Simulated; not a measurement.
# Ga4Sr3Sn4, r2SCAN: a self-consistent calculation at fixed positions

Program: an electronic-structure code (development build), plane waves with its own PAW datasets. The cell is a crystal's, with a point defect. It was generated, and needn't be a real material.

## Input

Lengths are in Å, energies in eV and positions fractional. Keys for the starting density, mixing and convergence are left out.

```yaml
crystal:
  lattice:
    - [4.622805, -0.007038, 0.005997]
    - [-2.317498, 4.005968, 0.001288]
    - [0.024587, 0.020293, 18.966817]
  atoms:
    - { symbol: Ga, position: [0.317815, 0.677169, 0.152598] }
    - { symbol: Ga, position: [0.667172, 0.316752, 0.66406] }
    - { symbol: Ga, position: [0.359449, 0.665104, 0.348937] }
    - { symbol: Ga, position: [0.653229, 0.333412, 0.832869] }
    - { symbol: Sr, position: [0.01665, 0.040437, 0.001488] }
    - { symbol: Sr, position: [0.986741, 0.010364, 0.503546] }
    - { symbol: Sn, position: [0.329298, 0.652494, 0.614468] }
    - { symbol: Sn, position: [0.667376, 0.364248, 0.121317] }
    - { symbol: Sn, position: [0.336475, 0.678167, 0.892546] }
    - { symbol: Sn, position: [0.696039, 0.330682, 0.384225] }
    - { symbol: Sr, position: [0.999795, 0.98516, 0.254555] }
kpoints:
  mp_grid: { grid: [5, 5, 1], shift: [0.5, 0.0, 0.5] }
magnetization:
  spin_polarized: false
scf:
  occupations: { method: fermi_dirac }
  lower_state_search: "off"
hamiltonian:
  pseudopotentials: { kind: paw }
  xc: r2scan
basis:
  ecutwfc: 500
```

## Result

- Free energy: -49985.0390 eV per cell, -4544.0945 eV per atom (its zero depends on the PAW datasets)
- Energy extrapolated to zero smearing: -49984.9777 eV per cell
- Valence electrons: 138
- k-points at the start of the run: 13
- Spin: not polarised

Electrons near each atom are the smooth valence density's integral over a sphere (radii in Å: Ga 1.40, Sr 1.40, Sn 1.40). The spheres may overlap, only waves up to 11 Å⁻¹ are summed, and the values aren't ionic charges.

| Atom | Electrons |
|---|---|
| Ga 1 | 11.97 |
| Ga 2 | 11.72 |
| Ga 3 | 11.98 |
| Ga 4 | 11.67 |
| Sr 5 | 7.98 |
| Sr 6 | 7.98 |
| Sn 7 | 12.25 |
| Sn 8 | 12.34 |
| Sn 9 | 12.22 |
| Sn 10 | 12.33 |
| Sr 11 | 8.06 |

Long-wave Fourier components of the smooth valence density, as its integral over the cell times exp(-iG·r), in electrons:

| h k l | d, Å | Re | Im |
|---|---|---|---|
| 0 0 1 | 18.967 | -0.53 | -9.34 |
| 0 0 2 | 9.483 | -4.71 | -0.48 |
| 0 0 3 | 6.322 | 1.01 | 4.26 |
| 0 0 4 | 4.742 | -50.1 | 1.54 |
| 1 -1 0 | 4.008 | -22.7 | 1.78 |
| 0 1 0 | 4.002 | -23.1 | -0.53 |
| 1 0 0 | 3.998 | -22.3 | 0.62 |
| 1 -1 1 | 3.923 | 7.23 | -9.04 |
| 1 -1 -1 | 3.921 | -5.72 | 3.32 |
| 0 1 1 | 3.918 | 8.68 | -3.21 |
| 1 0 1 | 3.915 | -6.49 | -10.3 |
| 0 1 -1 | 3.914 | -9.71 | 5.94 |
| 1 0 -1 | 3.909 | 5.19 | 4.04 |
| 0 0 5 | 3.793 | 0.75 | 1.11 |

This state isn't known to be the ground state.
